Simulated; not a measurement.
# Al2F6, PBE: a self-consistent calculation at fixed positions

Program: an electronic-structure code (development build), plane waves with its own PAW datasets. The cell is strained, with displaced atoms. It was generated, and needn't be a real material.

## Input

Lengths are in Å, energies in eV and positions fractional. Keys for the starting density, mixing and convergence are left out.

```yaml
crystal:
  lattice:
    - [2.294689, 4.215152, -0.1564]
    - [-2.55758, 4.366932, -0.146864]
    - [0.079597, -3.008193, 4.419327]
  atoms:
    - { symbol: Al, position: [0.002379, 0.00915, 0.985835] }
    - { symbol: F, position: [0.189211, 0.329225, 0.249585] }
    - { symbol: F, position: [0.759285, 0.168879, 0.25315] }
    - { symbol: F, position: [0.317994, 0.74597, 0.249103] }
    - { symbol: F, position: [0.841344, 0.665733, 0.782832] }
    - { symbol: F, position: [0.2505, 0.842303, 0.762739] }
    - { symbol: F, position: [0.661718, 0.254974, 0.75076] }
    - { symbol: Al, position: [0.488322, 0.490503, 0.491017] }
kpoints:
  mp_grid: { grid: [5, 5, 4], shift: [0.5, 0.5, 0.5] }
magnetization:
  spin_polarized: false
scf:
  occupations: { method: fermi_dirac }
  lower_state_search: "off"
hamiltonian:
  pseudopotentials: { kind: paw }
  xc: pbe
basis:
  ecutwfc: 420
```

## Result

- Free energy: -5935.9412 eV per cell, -741.9927 eV per atom (its zero depends on the PAW datasets)
- Energy extrapolated to zero smearing: -5935.9412 eV per cell
- Valence electrons: 48
- k-points at the start of the run: 50
- Spin: not polarised

Electrons near each atom are the smooth valence density's integral over a sphere (radii in Å: Al 1.40, F 0.96). The spheres may overlap, only waves up to 11 Å⁻¹ are summed, and the values aren't ionic charges.

| Atom | Electrons |
|---|---|
| Al 1 | 4.41 |
| F 2 | 6.89 |
| F 3 | 6.80 |
| F 4 | 6.78 |
| F 5 | 6.80 |
| F 6 | 6.83 |
| F 7 | 6.81 |
| Al 8 | 4.65 |

Long-wave Fourier components of the smooth valence density, as the integral over the cell of the density times exp(-iG·r), in electrons:

| h k l | d, Å | Re | Im |
|---|---|---|---|
| 0 0 1 | 4.310 | 1.74 | -0.14 |
| 1 1 -1 | 4.148 | -1.97 | 0.25 |
| 0 1 0 | 4.073 | -0.02 | -0.40 |
| 1 0 0 | 3.871 | 0.17 | -0.97 |
| 0 1 -1 | 3.648 | 9.49 | 1.25 |
| 1 0 -1 | 3.531 | 10.9 | 0.39 |
| 1 1 0 | 3.458 | 10.2 | 0.97 |
| 1 1 -2 | 2.670 | -8.13 | 0.26 |
| 0 1 1 | 2.556 | -7.27 | 1.57 |
| 1 2 -1 | 2.527 | -11.5 | -1.06 |
| 1 0 1 | 2.493 | -6.72 | 0.35 |
| 1 -1 0 | 2.423 | -10.9 | -1.18 |
| 2 1 -1 | 2.393 | -11.9 | 1.73 |
| 0 1 -2 | 2.249 | 1.78 | 1.03 |

This state isn't known to be the ground state.
